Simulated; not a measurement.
# Sc9S9, LDA: a self-consistent calculation at fixed positions

Program: an electronic-structure code (development build), plane waves with its own PAW datasets. The cell is a slab in vacuum. It was generated, and needn't be a real material.

## Input

Lengths are in Å, energies in eV and positions fractional. Keys for the starting density, mixing and convergence are left out.

```yaml
crystal:
  lattice:
    - [3.664877, 0.0, 0.0]
    - [0.030575, 3.596396, 0.0]
    - [0.0, 0.0, 37.35247092]
  atoms:
    - { symbol: Sc, position: [0.736494, 0.242996, 0.22500579] }
    - { symbol: Sc, position: [0.252192, 0.745514, 0.29266966] }
    - { symbol: Sc, position: [0.743888, 0.237234, 0.36519263] }
    - { symbol: Sc, position: [0.231008, 0.720883, 0.43028962] }
    - { symbol: Sc, position: [0.743247, 0.205632, 0.50137888] }
    - { symbol: Sc, position: [0.214025, 0.711265, 0.57048338] }
    - { symbol: Sc, position: [0.711148, 0.192918, 0.63908348] }
    - { symbol: Sc, position: [0.205838, 0.688449, 0.71095092] }
    - { symbol: Sc, position: [0.715712, 0.158829, 0.77693751] }
    - { symbol: S, position: [0.251265, 0.75977, 0.22306249] }
    - { symbol: S, position: [0.72984, 0.24648, 0.29342107] }
    - { symbol: S, position: [0.258281, 0.727276, 0.36195294] }
    - { symbol: S, position: [0.759969, 0.206499, 0.43126645] }
    - { symbol: S, position: [0.241759, 0.702273, 0.49993307] }
    - { symbol: S, position: [0.742312, 0.195335, 0.57095927] }
    - { symbol: S, position: [0.223327, 0.689361, 0.63953433] }
    - { symbol: S, position: [0.716129, 0.177784, 0.70744003] }
    - { symbol: S, position: [0.213842, 0.671405, 0.77545542] }
kpoints:
  mp_grid: { grid: [5, 5, 1], shift: [0.5, 0.0, 0.0] }
magnetization:
  spin_polarized: false
scf:
  occupations: { method: fermi_dirac }
hamiltonian:
  pseudopotentials: { kind: paw }
  xc: lda
basis:
  ecutwfc: 420
efield:
  axis: 3
  dipole_correction: true
```

## Result

- Free energy: -26662.5087 eV per cell, -1481.2505 eV per atom (its zero depends on the PAW datasets)
- Energy extrapolated to zero smearing: -26662.3304 eV per cell
- Valence electrons: 153
- k-points at the start of the run: 13
- Spin: not polarised

Electrons near each atom are the smooth valence density's integral over a sphere (radii in Å: Sc 1.40, S 1.32). The spheres may overlap, only waves up to 11 Å⁻¹ are summed, and the values aren't ionic charges.

| Atom | Electrons |
|---|---|
| Sc 1 | 9.70 |
| Sc 2 | 9.79 |
| Sc 3 | 9.81 |
| Sc 4 | 9.82 |
| Sc 5 | 9.76 |
| Sc 6 | 9.80 |
| Sc 7 | 9.80 |
| Sc 8 | 9.85 |
| Sc 9 | 9.70 |
| S 10 | 5.48 |
| S 11 | 5.55 |
| S 12 | 5.56 |
| S 13 | 5.59 |
| S 14 | 5.54 |
| S 15 | 5.57 |
| S 16 | 5.54 |
| S 17 | 5.55 |
| S 18 | 5.53 |

Long-wave Fourier components of the smooth valence density, as its integral over the cell times exp(-iG·r), in electrons:

| h k l | d, Å | Re | Im |
|---|---|---|---|
| 0 0 1 | 37.352 | -72.7 | 0.50 |
| 0 0 2 | 18.676 | -27.8 | 0.38 |
| 0 0 3 | 12.451 | 11.1 | -0.96 |
| 0 0 4 | 9.338 | 20.8 | 0.23 |
| 0 0 5 | 7.471 | 7.03 | 0.41 |
| 0 0 6 | 6.225 | -13.9 | -0.41 |
| 0 0 7 | 5.336 | -11.4 | 0.55 |
| 0 0 8 | 4.669 | 3.69 | -0.91 |
| 0 0 9 | 4.150 | 9.51 | 1.04 |
| 0 0 10 | 3.735 | 8.95 | -0.36 |
| 1 0 0 | 3.665 | 0.13 | 3.74 |
| 1 0 1 | 3.647 | -1.76 | 2.20 |
| 1 0 -1 | 3.647 | -1.31 | -0.39 |
| 0 1 0 | 3.596 | 2.81 | -2.69 |

This state isn't known to be the ground state.
